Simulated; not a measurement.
# C3NOH9, r2SCAN: a self-consistent calculation at fixed positions

Program: an electronic-structure code (development build), plane waves with its own PAW datasets. The system is an isolated atom, molecule or cluster in a periodic box.

## Input

Lengths are in Å, energies in eV and positions fractional. Keys for the starting density, mixing and convergence are left out.

```yaml
crystal:
  lattice:
    - [10.911699, 0.0, 0.0]
    - [0.0, 10.386184, 0.0]
    - [0.0, 0.0, 12.076069]
  atoms:
    - { symbol: C, position: [0.581030526, 0.542337762, 0.530123604] }
    - { symbol: C, position: [0.485023674, 0.571746895, 0.618675135] }
    - { symbol: "N", position: [0.533239685, 0.55612525, 0.419488841] }
    - { symbol: C, position: [0.459534864, 0.443591483, 0.39666292] }
    - { symbol: O, position: [0.341642051, 0.45696932, 0.44726671] }
    - { symbol: H, position: [0.659344438, 0.610106572, 0.540234987] }
    - { symbol: H, position: [0.619164819, 0.450865504, 0.545944112] }
    - { symbol: H, position: [0.435604678, 0.484273533, 0.635152247] }
    - { symbol: H, position: [0.423313786, 0.642108105, 0.585720874] }
    - { symbol: H, position: [0.528010103, 0.607793195, 0.692190298] }
    - { symbol: H, position: [0.479675832, 0.636189006, 0.41951321] }
    - { symbol: H, position: [0.503348428, 0.357891895, 0.425248819] }
    - { symbol: H, position: [0.44637969, 0.436119901, 0.307809702] }
    - { symbol: H, position: [0.340655562, 0.392259546, 0.506515395] }
kpoints:
  mp_grid: { grid: [1, 1, 1], shift: [0.0, 0.0, 0.0] }
magnetization:
  spin_polarized: false
scf:
  occupations: { method: fermi_dirac }
  lower_state_search: "off"
hamiltonian:
  pseudopotentials: { kind: paw }
  xc: r2scan
basis:
  ecutwfc: 500
```

## Result

- Free energy: -1852.3846 eV per cell, -132.3132 eV per atom (its zero depends on the PAW datasets)
- Energy extrapolated to zero smearing: -1852.3846 eV per cell
- Valence electrons: 32
- k-points at the start of the run: 1
- Spin: not polarised

Electrons near each atom are the smooth valence density's integral over a sphere (radii in Å: C 1.06, N 1.02, O 0.95, H 0.66). The spheres may overlap, only waves up to 11 Å⁻¹ are summed, and the values aren't ionic charges.

| Atom | Electrons |
|---|---|
| C 1 | 4.81 |
| C 2 | 4.71 |
| N 3 | 5.57 |
| C 4 | 4.92 |
| O 5 | 5.97 |
| H 6 | 0.87 |
| H 7 | 0.94 |
| H 8 | 0.91 |
| H 9 | 0.91 |
| H 10 | 0.91 |
| H 11 | 0.97 |
| H 12 | 0.93 |
| H 13 | 0.91 |
| H 14 | 1.03 |

Long-wave Fourier components of the smooth valence density, as its integral over the cell times exp(-iG·r), in electrons:

| h k l | d, Å | Re | Im |
|---|---|---|---|
| 0 0 1 | 12.076 | -26.2 | -2.51 |
| 1 0 0 | 10.912 | -26.0 | -3.76 |
| 0 1 0 | 10.386 | -27.8 | 2.16 |
| 1 0 1 | 8.096 | 18.8 | 4.81 |
| 1 0 -1 | 8.096 | 22.9 | 1.35 |
| 0 1 1 | 7.874 | 19.9 | 0.90 |
| 0 1 -1 | 7.874 | 25.9 | -3.96 |
| 1 1 0 | 7.523 | 19.6 | 0.82 |
| 1 -1 0 | 7.523 | 25.4 | 6.03 |
| 1 1 1 | 6.385 | -11.1 | -1.63 |
| 1 1 -1 | 6.385 | -20.0 | -0.06 |
| 1 -1 1 | 6.385 | -21.3 | -7.32 |
| 1 -1 -1 | 6.385 | -20.0 | -2.21 |
| 0 0 2 | 6.038 | 13.5 | 4.79 |

This state isn't known to be the ground state.
